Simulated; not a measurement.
# Eu2O2, ωPBEh: a self-consistent calculation at fixed positions

Program: an electronic-structure code (development build), plane waves with its own PAW datasets. The cell is strained, with displaced atoms. It was generated, and needn't be a real material.

## Input

Lengths are in Å, energies in eV and positions fractional. Keys for the starting density, mixing and convergence are left out.

```yaml
crystal:
  lattice:
    - [-2.489406, 5.148857, 2.575034]
    - [2.598892, 0.028608, 2.627304]
    - [2.584787, 2.600761, 0.042714]
  atoms:
    - { symbol: Eu, position: [0.990694, 0.023392, 0.017398], spin: 7.0 }
    - { symbol: Eu, position: [0.497834, 0.495471, 0.953741], spin: 7.0 }
    - { symbol: O, position: [0.239431, 0.760986, 0.525401], spin: 0.0 }
    - { symbol: O, position: [0.746375, 0.231272, 0.504869], spin: 0.0 }
kpoints:
  mp_grid: { grid: [3, 6, 6], shift: [0, 0, 0] }
magnetization:
  spin_polarized: true
scf:
  occupations: { method: fermi_dirac, width: 0.0744 }
hamiltonian:
  pseudopotentials: { kind: paw }
  xc: wpbeh
basis:
  ecutwfc: 420
```

## Result

- Free energy: -18665.5615 eV per cell, -4666.3904 eV per atom (its zero depends on the PAW datasets)
- Energy extrapolated to zero smearing: -18665.5607 eV per cell
- Valence electrons: 46
- k-points at the start of the run: 56
- Spin: collinear
- Total spin moment of the cell: about 14.0 μB

Electrons near each atom are the smooth valence density's integral over a sphere (radii in Å: Eu 1.40, O 0.95). The spheres may overlap, only waves up to 11 Å⁻¹ are summed, and the values aren't ionic charges. The spin moments are the program's own, from other spheres that don't overlap.

| Atom | Electrons | Spin moment, μB |
|---|---|---|
| Eu 1 | 14.93 | 6.70 |
| Eu 2 | 14.92 | 6.72 |
| O 3 | 5.65 | -0.07 |
| O 4 | 5.67 | -0.07 |

Long-wave Fourier components of the smooth valence density, as its integral over the cell times exp(-iG·r), in electrons:

| h k l | d, Å | Re | Im |
|---|---|---|---|
| 1 0 0 | 5.884 | 0.23 | 0.65 |
| 0 1 0 | 3.135 | 0.79 | -1.76 |
| 0 1 1 | 3.135 | -1.33 | -5.68 |
| 1 0 1 | 3.112 | 0.86 | -3.57 |
| 1 1 1 | 3.027 | 9.92 | 1.53 |
| 1 -1 0 | 2.982 | 10.3 | 1.66 |
| 0 0 1 | 2.961 | 9.95 | 2.58 |
| 2 0 0 | 2.942 | 10.3 | 0.58 |
| 1 1 0 | 2.592 | 25.4 | 0.18 |
| 2 0 1 | 2.580 | 24.9 | 2.67 |
| 1 -1 -1 | 2.563 | 24.1 | 1.00 |
| 2 1 1 | 2.395 | 1.25 | -3.71 |
| 2 -1 0 | 2.351 | -1.26 | 1.94 |
| 1 0 -1 | 2.340 | -0.45 | 3.25 |

This state isn't known to be the ground state.
